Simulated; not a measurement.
# PrAu, PBE: a self-consistent calculation at fixed positions

Program: an electronic-structure code (development build), plane waves with its own PAW datasets. The cell is a known structure type with other elements put in, at an estimated volume. It was generated, and needn't be a real material.

## Input

Lengths are in Å, energies in eV and positions fractional. Keys for the starting density, mixing and convergence are left out.

```yaml
crystal:
  lattice:
    - [3.663298, 0.0, 0.0]
    - [0.0, 3.663298, 0.0]
    - [0.0, 0.0, 3.663298]
  atoms:
    - { symbol: Pr, position: [0.5, 0.5, 0.5] }
    - { symbol: Au, position: [0.0, 0.0, 0.0] }
kpoints:
  mp_grid: { grid: [5, 5, 5], shift: [0.5, 0.5, 0.5] }
magnetization:
  spin_polarized: false
scf:
  occupations: { method: fermi_dirac }
  lower_state_search: "off"
hamiltonian:
  pseudopotentials: { kind: paw }
  xc: pbe
basis:
  ecutwfc: 420
```

## Result

- Free energy: -20084.7797 eV per cell, -10042.3898 eV per atom (its zero depends on the PAW datasets)
- Energy extrapolated to zero smearing: -20084.5522 eV per cell
- Valence electrons: 32
- k-points at the start of the run: 10
- Spin: not polarised

Electrons near each atom are the smooth valence density's integral over a sphere (radii in Å: Pr 1.40, Au 1.40). The spheres may overlap, only waves up to 11 Å⁻¹ are summed, and the values aren't ionic charges.

| Atom | Electrons |
|---|---|
| Pr 1 | 10.43 |
| Au 2 | 17.89 |

Long-wave Fourier components of the smooth valence density, as its integral over the cell times exp(-iG·r), in electrons:

| h k l | d, Å | Re | Im |
|---|---|---|---|
| 0 0 1 | 3.663 | 6.52 | 0.00 |
| 0 1 0 | 3.663 | 6.52 | 0.00 |
| 1 0 0 | 3.663 | 6.52 | 0.00 |
| 0 1 1 | 2.590 | 14.5 | 0.00 |
| 0 1 -1 | 2.590 | 14.5 | 0.00 |
| 1 0 1 | 2.590 | 14.5 | 0.00 |
| 1 0 -1 | 2.590 | 14.5 | 0.00 |
| 1 1 0 | 2.590 | 14.5 | 0.00 |
| 1 -1 0 | 2.590 | 14.5 | 0.00 |
| 1 1 1 | 2.115 | 4.68 | 0.00 |
| 1 1 -1 | 2.115 | 4.68 | 0.00 |
| 1 -1 1 | 2.115 | 4.68 | 0.00 |
| 1 -1 -1 | 2.115 | 4.68 | 0.00 |
| 0 0 2 | 1.832 | 7.73 | 0.00 |

This state isn't known to be the ground state.
